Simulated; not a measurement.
# Ge2F6, revPBE: a self-consistent calculation at fixed positions

Program: an electronic-structure code (development build), plane waves with its own PAW datasets. The cell is a known structure type with other elements put in, at an estimated volume. It was generated, and needn't be a real material.

## Input

Lengths are in Å, energies in eV and positions fractional. Keys for the starting density, mixing and convergence are left out.

```yaml
crystal:
  lattice:
    - [5.192412, 0.0, 0.0]
    - [-2.596206, 4.496763, 0.0]
    - [-2.596206, 1.498921, 4.599492]
  atoms:
    - { symbol: Ge, position: [0.0, 0.0, 0.0] }
    - { symbol: Ge, position: [0.5, 0.5, 0.5] }
    - { symbol: F, position: [0.8584, 0.75, 0.75] }
    - { symbol: F, position: [0.25, 0.3584, 0.75] }
    - { symbol: F, position: [0.6416, 0.1416, 0.75] }
    - { symbol: F, position: [0.1416, 0.25, 0.25] }
    - { symbol: F, position: [0.75, 0.6416, 0.25] }
    - { symbol: F, position: [0.3584, 0.8584, 0.25] }
kpoints:
  mp_grid: { grid: [4, 4, 4], shift: [0.0, 0.0, 0.5] }
magnetization:
  spin_polarized: false
scf:
  occupations: { method: fermi_dirac }
  lower_state_search: "off"
hamiltonian:
  pseudopotentials: { kind: paw }
  xc: revpbe
basis:
  ecutwfc: 420
```

## Result

- Free energy: -13457.1191 eV per cell, -1682.1399 eV per atom (its zero depends on the PAW datasets)
- Energy extrapolated to zero smearing: -13457.0950 eV per cell
- Valence electrons: 70
- k-points at the start of the run: 10
- Spin: not polarised

Electrons near each atom are the smooth valence density's integral over a sphere (radii in Å: Ge 1.40, F 0.96). The spheres may overlap, only waves up to 11 Å⁻¹ are summed, and the values aren't ionic charges.

| Atom | Electrons |
|---|---|
| Ge 1 | 13.41 |
| Ge 2 | 13.41 |
| F 3 | 6.73 |
| F 4 | 6.73 |
| F 5 | 6.73 |
| F 6 | 6.73 |
| F 7 | 6.73 |
| F 8 | 6.73 |

Long-wave Fourier components of the smooth valence density, as its integral over the cell times exp(-iG·r), in electrons:

| h k l | d, Å | Re | Im |
|---|---|---|---|
| 1 0 -1 | 3.767 | 27.6 | 0.00 |
| 1 -1 0 | 3.767 | 27.6 | 0.00 |
| 0 1 1 | 3.767 | 27.6 | 0.00 |
| 0 1 -1 | 2.737 | 12.3 | 0.00 |
| 1 0 1 | 2.737 | 12.3 | 0.00 |
| 1 -1 -2 | 2.737 | 12.3 | 0.00 |
| 1 1 0 | 2.596 | 4.05 | 0.00 |
| 1 -2 -1 | 2.596 | 4.05 | 0.00 |
| 2 -1 -1 | 2.596 | 4.05 | 0.00 |
| 0 0 2 | 2.300 | -11.1 | 0.00 |
| 1 1 1 | 2.261 | -20.1 | 0.00 |
| 1 1 -1 | 2.261 | 20.1 | 0.00 |
| 1 -2 0 | 2.261 | -20.1 | 0.00 |
| 1 -2 -2 | 2.261 | 20.1 | 0.00 |

This state isn't known to be the ground state.
